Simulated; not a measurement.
# RbSi3, r2SCAN: a self-consistent calculation at fixed positions

Program: an electronic-structure code (development build), plane waves with its own PAW datasets. The cell is a known structure type with other elements put in, then strained and with its atoms displaced. It was generated, and needn't be a real material.

## Input

Lengths are in Å, energies in eV and positions fractional. Keys for the starting density, mixing and convergence are left out.

```yaml
crystal:
  lattice:
    - [4.339604, -0.10903, 0.062441]
    - [-0.10903, 4.267411, -0.114989]
    - [0.062441, -0.114989, 4.546866]
  atoms:
    - { symbol: Rb, position: [0.005873, 0.031439, 0.02629] }
    - { symbol: Si, position: [0.987793, 0.490119, 0.545704] }
    - { symbol: Si, position: [0.585312, 0.955884, 0.542314] }
    - { symbol: Si, position: [0.514068, 0.548612, 0.973816] }
kpoints:
  mp_grid: { grid: [4, 4, 4], shift: [0.5, 0.5, 0.0] }
magnetization:
  spin_polarized: false
scf:
  occupations: { method: fermi_dirac }
  lower_state_search: "off"
hamiltonian:
  pseudopotentials: { kind: paw }
  xc: r2scan
basis:
  ecutwfc: 500
```

## Result

- Free energy: -5190.9187 eV per cell, -1297.7297 eV per atom (its zero depends on the PAW datasets)
- Energy extrapolated to zero smearing: -5190.8892 eV per cell
- Valence electrons: 21
- k-points at the start of the run: 32
- Spin: not polarised

Electrons near each atom are the smooth valence density's integral over a sphere (radii in Å: Rb 1.40, Si 1.40). The spheres may overlap, only waves up to 11 Å⁻¹ are summed, and the values aren't ionic charges.

| Atom | Electrons |
|---|---|
| Rb 1 | 7.72 |
| Si 2 | 2.98 |
| Si 3 | 3.01 |
| Si 4 | 2.98 |

Long-wave Fourier components of the smooth valence density, as its integral over the cell times exp(-iG·r), in electrons:

| h k l | d, Å | Re | Im |
|---|---|---|---|
| 0 0 1 | 4.541 | 4.00 | 0.59 |
| 1 0 0 | 4.334 | 4.16 | 1.21 |
| 0 1 0 | 4.259 | 3.75 | -0.08 |
| 0 1 -1 | 3.189 | 3.49 | 0.21 |
| 1 0 1 | 3.177 | 2.80 | -1.64 |
| 1 -1 0 | 3.116 | 3.49 | 1.77 |
| 1 0 -1 | 3.095 | 3.24 | 0.11 |
| 0 1 1 | 3.030 | 2.85 | -1.63 |
| 1 1 0 | 2.965 | 2.94 | -1.23 |
| 1 -1 1 | 2.639 | 4.89 | -0.53 |
| 1 -1 -1 | 2.505 | 4.29 | 0.91 |
| 1 1 -1 | 2.503 | 4.39 | -0.26 |
| 1 1 1 | 2.463 | 4.07 | -1.60 |
| 0 0 2 | 2.271 | 3.04 | -0.93 |

This state isn't known to be the ground state.
